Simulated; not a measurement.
# Co2C2O6, r2SCAN: a self-consistent calculation at fixed positions

Program: an electronic-structure code (development build), plane waves with its own PAW datasets. The cell is a known structure type with other elements put in, at an estimated volume. It was generated, and needn't be a real material.

## Input

Lengths are in Å, energies in eV and positions fractional. Keys for the starting density, mixing and convergence are left out.

```yaml
crystal:
  lattice:
    - [2.30154709, 3.98639473, 0.0]
    - [-2.30154709, 3.98639473, 0.0]
    - [-2.30154709, 1.32879524, 4.91364171]
  atoms:
    - { symbol: Co, position: [0.0, 0.0, 0.0] }
    - { symbol: Co, position: [0.5, 0.0, 0.5] }
    - { symbol: C, position: [0.25, 0.5, 0.75] }
    - { symbol: C, position: [0.75, 0.5, 0.25] }
    - { symbol: O, position: [0.5297, 0.2203, 0.75] }
    - { symbol: O, position: [0.25, 0.7797, 0.75] }
    - { symbol: O, position: [0.9703, 0.5, 0.75] }
    - { symbol: O, position: [0.4703, 0.7797, 0.25] }
    - { symbol: O, position: [0.75, 0.2203, 0.25] }
    - { symbol: O, position: [0.0297, 0.5, 0.25] }
kpoints:
  mp_grid: { grid: [5, 5, 4], shift: [0.0, 0.5, 0.5] }
magnetization:
  spin_polarized: false
scf:
  occupations: { method: fermi_dirac, width: 0.0874 }
  lower_state_search: "off"
hamiltonian:
  pseudopotentials: { kind: paw }
  xc: r2scan
basis:
  ecutwfc: 500
```

## Result

- Free energy: -14173.2990 eV per cell, -1417.3299 eV per atom (its zero depends on the PAW datasets)
- Energy extrapolated to zero smearing: -14173.1855 eV per cell
- Valence electrons: 78
- k-points at the start of the run: 30
- Spin: not polarised

Electrons near each atom are the smooth valence density's integral over a sphere (radii in Å: Co 1.39, C 1.06, O 0.95). The spheres may overlap, only waves up to 11 Å⁻¹ are summed, and the values aren't ionic charges.

| Atom | Electrons |
|---|---|
| Co 1 | 16.59 |
| Co 2 | 16.59 |
| C 3 | 5.91 |
| C 4 | 5.91 |
| O 5 | 6.00 |
| O 6 | 6.00 |
| O 7 | 6.00 |
| O 8 | 6.00 |
| O 9 | 6.00 |
| O 10 | 6.00 |

Long-wave Fourier components of the smooth valence density, as its integral over the cell times exp(-iG·r), in electrons:

| h k l | d, Å | Re | Im |
|---|---|---|---|
| 0 1 0 | 3.506 | 16.1 | 0.00 |
| 1 1 1 | 3.506 | 16.1 | 0.00 |
| 1 0 -1 | 3.506 | 16.1 | 0.00 |
| 0 1 2 | 2.706 | 32.4 | 0.00 |
| 1 0 1 | 2.706 | 32.4 | 0.00 |
| 1 1 -1 | 2.706 | 32.4 | 0.00 |
| 0 0 2 | 2.457 | -3.63 | 0.00 |
| 1 2 1 | 2.301 | 14.8 | 0.00 |
| 1 -1 -1 | 2.301 | 14.8 | 0.00 |
| 2 1 0 | 2.301 | 14.8 | 0.00 |
| 1 2 0 | 2.084 | 14.9 | 0.00 |
| 2 1 1 | 2.084 | 14.9 | 0.00 |
| 1 2 2 | 2.084 | -14.9 | 0.00 |
| 1 -1 0 | 2.084 | -14.9 | 0.00 |

This state isn't known to be the ground state.
